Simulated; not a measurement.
# GeH3SCa2, PBE: a self-consistent calculation at fixed positions

Program: an electronic-structure code (development build), plane waves with its own PAW datasets. The cell is a crystal's, with a point defect. It was generated, and needn't be a real material.

## Input

Lengths are in Å, energies in eV and positions fractional. Keys for the starting density, mixing and convergence are left out.

```yaml
crystal:
  lattice:
    - [-0.076489, 3.805184, -0.064087]
    - [3.776029, -0.076489, 0.015368]
    - [1.825098, 1.967233, -6.137685]
  atoms:
    - { symbol: Ge, position: [0.00272, 0.006559, 0.000166] }
    - { symbol: H, position: [0.17153, 0.154739, 0.674031] }
    - { symbol: H, position: [0.832349, 0.833462, 0.320974] }
    - { symbol: S, position: [0.002365, 0.497041, 0.999433] }
    - { symbol: H, position: [0.48851, 0.00391, 0.996384] }
    - { symbol: Ca, position: [0.356909, 0.362876, 0.295256] }
    - { symbol: Ca, position: [0.652144, 0.655012, 0.704435] }
kpoints:
  mp_grid: { grid: [5, 5, 3], shift: [0.0, 0.0, 0.5] }
magnetization:
  spin_polarized: false
scf:
  occupations: { method: methfessel_paxton, width: 0.0588 }
  lower_state_search: "off"
hamiltonian:
  pseudopotentials: { kind: paw }
  xc: pbe
basis:
  ecutwfc: 420
```

## Result

- Free energy: -8874.6940 eV per cell, -1267.8134 eV per atom (its zero depends on the PAW datasets)
- Energy extrapolated to zero smearing: -8874.6939 eV per cell
- Valence electrons: 43
- k-points at the start of the run: 38
- Spin: not polarised

Electrons near each atom are the smooth valence density's integral over a sphere (radii in Å: Ge 1.40, H 0.66, S 1.32, Ca 1.40). The spheres may overlap, only waves up to 11 Å⁻¹ are summed, and the values aren't ionic charges.

| Atom | Electrons |
|---|---|
| Ge 1 | 14.41 |
| H 2 | 0.62 |
| H 3 | 0.62 |
| S 4 | 6.56 |
| H 5 | 0.67 |
| Ca 6 | 8.63 |
| Ca 7 | 8.62 |

Long-wave Fourier components of the smooth valence density, as its integral over the cell times exp(-iG·r), in electrons:

| h k l | d, Å | Re | Im |
|---|---|---|---|
| 0 0 1 | 6.111 | 12.8 | 0.01 |
| 1 0 1 | 3.665 | 6.54 | -0.08 |
| 0 1 0 | 3.613 | 0.87 | -0.05 |
| 0 1 1 | 3.599 | 1.08 | -0.05 |
| 1 0 0 | 3.596 | 6.29 | -0.07 |
| 0 0 2 | 3.055 | 2.79 | -0.02 |
| 1 0 2 | 2.827 | 19.7 | -0.56 |
| 0 1 -1 | 2.778 | 16.0 | -1.04 |
| 0 1 2 | 2.759 | 16.0 | -1.09 |
| 1 0 -1 | 2.734 | 19.1 | -0.46 |
| 1 -1 0 | 2.733 | 17.9 | 0.47 |
| 1 1 1 | 2.626 | 17.4 | -1.37 |
| 1 -1 1 | 2.523 | 3.08 | 0.14 |
| 1 -1 -1 | 2.469 | 2.84 | 0.22 |

This state isn't known to be the ground state.
